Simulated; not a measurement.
# La4Pb2Zn10, PBE: a self-consistent calculation at fixed positions

Program: an electronic-structure code (development build), plane waves with its own PAW datasets. The cell is strained, with displaced atoms. It was generated, and needn't be a real material.

## Input

Lengths are in Å, energies in eV and positions fractional. Keys for the starting density, mixing and convergence are left out.

```yaml
crystal:
  lattice:
    - [4.663573, 0.008201, 0.029682]
    - [2.316629, -8.606418, 0.043208]
    - [-0.059768, 0.030906, -9.294148]
  atoms:
    - { symbol: La, position: [0.86923, 0.412233, 0.771649] }
    - { symbol: La, position: [0.189275, 0.649726, 0.239285] }
    - { symbol: La, position: [0.999445, 0.010576, 0.01234] }
    - { symbol: La, position: [0.050103, 0.01983, 0.499299] }
    - { symbol: Pb, position: [0.40658, 0.091073, 0.758902] }
    - { symbol: Pb, position: [0.614616, 0.852651, 0.278993] }
    - { symbol: Zn, position: [0.241951, 0.609632, 0.912075] }
    - { symbol: Zn, position: [0.803144, 0.363069, 0.408351] }
    - { symbol: Zn, position: [0.811957, 0.388257, 0.127367] }
    - { symbol: Zn, position: [0.202571, 0.606913, 0.568283] }
    - { symbol: Zn, position: [0.307078, 0.311731, 0.974041] }
    - { symbol: Zn, position: [0.640358, 0.698029, 0.510189] }
    - { symbol: Zn, position: [0.627671, 0.713531, 0.993272] }
    - { symbol: Zn, position: [0.348285, 0.303502, 0.500194] }
    - { symbol: Zn, position: [0.590398, 0.798236, 0.747175] }
    - { symbol: Zn, position: [0.373698, 0.211894, 0.272594] }
kpoints:
  mp_grid: { grid: [4, 2, 2], shift: [0.0, 0.5, 0.5] }
magnetization:
  spin_polarized: false
scf:
  occupations: { method: cold, width: 0.0125 }
  lower_state_search: "off"
hamiltonian:
  pseudopotentials: { kind: paw }
  xc: pbe
basis:
  ecutwfc: 420
```

## Result

- Free energy: -82006.3694 eV per cell, -5125.3981 eV per atom (its zero depends on the PAW datasets)
- Energy extrapolated to zero smearing: -82006.3694 eV per cell
- Valence electrons: 192
- k-points at the start of the run: 8
- Spin: not polarised

Electrons near each atom are the smooth valence density's integral over a sphere (radii in Å: La 1.40, Pb 1.40, Zn 1.40). The spheres may overlap, only waves up to 11 Å⁻¹ are summed, and the values aren't ionic charges.

| Atom | Electrons |
|---|---|
| La 1 | 8.22 |
| La 2 | 8.31 |
| La 3 | 8.13 |
| La 4 | 8.19 |
| Pb 5 | 12.27 |
| Pb 6 | 12.35 |
| Zn 7 | 11.28 |
| Zn 8 | 11.23 |
| Zn 9 | 11.11 |
| Zn 10 | 11.22 |
| Zn 11 | 11.28 |
| Zn 12 | 11.44 |
| Zn 13 | 11.34 |
| Zn 14 | 11.41 |
| Zn 15 | 11.33 |
| Zn 16 | 11.17 |

Long-wave Fourier components of the smooth valence density, as its integral over the cell times exp(-iG·r), in electrons:

| h k l | d, Å | Re | Im |
|---|---|---|---|
| 0 0 1 | 9.293 | -3.96 | -1.15 |
| 0 1 0 | 8.610 | -18.4 | 2.94 |
| 0 1 -1 | 6.337 | 8.18 | 0.34 |
| 0 1 1 | 6.295 | -10.6 | 3.64 |
| 0 0 2 | 4.647 | 15.0 | 10.7 |
| 1 0 0 | 4.505 | -24.1 | -7.60 |
| 1 1 0 | 4.497 | -28.1 | -10.6 |
| 0 2 0 | 4.305 | -29.6 | 1.63 |
| 0 1 -2 | 4.101 | -26.1 | -1.99 |
| 0 1 2 | 4.078 | -16.1 | 1.00 |
| 1 0 -1 | 4.071 | -8.43 | 3.89 |
| 1 1 -1 | 4.071 | 0.16 | 5.66 |
| 1 0 1 | 4.037 | 13.2 | -6.45 |
| 1 1 1 | 4.026 | 2.10 | -7.21 |

This state isn't known to be the ground state.
